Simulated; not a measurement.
# OsOK3, PBE: a self-consistent calculation at fixed positions

Program: an electronic-structure code (development build), plane waves with its own PAW datasets. The cell is a known structure type with other elements put in, at an estimated volume. It was generated, and needn't be a real material.

## Input

Lengths are in Å, energies in eV and positions fractional. Keys for the starting density, mixing and convergence are left out.

```yaml
crystal:
  lattice:
    - [5.193232, 0.0, 0.0]
    - [0.0, 5.193232, 0.0]
    - [0.0, 0.0, 5.193232]
  atoms:
    - { symbol: Os, position: [0.0, 0.0, 0.0] }
    - { symbol: O, position: [0.5, 0.5, 0.5] }
    - { symbol: K, position: [0.5, 0.5, 0.0] }
    - { symbol: K, position: [0.0, 0.5, 0.5] }
    - { symbol: K, position: [0.5, 0.0, 0.5] }
kpoints:
  mp_grid: { grid: [4, 4, 4], shift: [0.5, 0.5, 0.5] }
magnetization:
  spin_polarized: false
scf:
  occupations: { method: fermi_dirac }
  lower_state_search: "off"
hamiltonian:
  pseudopotentials: { kind: paw }
  xc: pbe
basis:
  ecutwfc: 420
```

## Result

- Free energy: -16559.2985 eV per cell, -3311.8597 eV per atom (its zero depends on the PAW datasets)
- Energy extrapolated to zero smearing: -16559.0121 eV per cell
- Valence electrons: 49
- k-points at the start of the run: 4
- Spin: not polarised

Electrons near each atom are the smooth valence density's integral over a sphere (radii in Å: Os 1.40, O 0.95, K 1.40). The spheres may overlap, only waves up to 11 Å⁻¹ are summed, and the values aren't ionic charges.

| Atom | Electrons |
|---|---|
| Os 1 | 14.36 |
| O 2 | 5.50 |
| K 3 | 7.90 |
| K 4 | 7.90 |
| K 5 | 7.90 |

Long-wave Fourier components of the smooth valence density, as its integral over the cell times exp(-iG·r), in electrons:

| h k l | d, Å | Re | Im |
|---|---|---|---|
| 0 0 1 | 5.193 | 0.25 | 0.00 |
| 0 1 0 | 5.193 | 0.25 | 0.00 |
| 1 0 0 | 5.193 | 0.25 | 0.00 |
| 0 1 1 | 3.672 | 10.1 | 0.00 |
| 0 1 -1 | 3.672 | 10.1 | 0.00 |
| 1 0 1 | 3.672 | 10.1 | 0.00 |
| 1 0 -1 | 3.672 | 10.1 | 0.00 |
| 1 1 0 | 3.672 | 10.1 | 0.00 |
| 1 -1 0 | 3.672 | 10.1 | 0.00 |
| 1 1 1 | 2.998 | 19.7 | 0.00 |
| 1 1 -1 | 2.998 | 19.7 | 0.00 |
| 1 -1 1 | 2.998 | 19.7 | 0.00 |
| 1 -1 -1 | 2.998 | 19.7 | 0.00 |
| 0 0 2 | 2.597 | 24.8 | 0.00 |

This state isn't known to be the ground state.
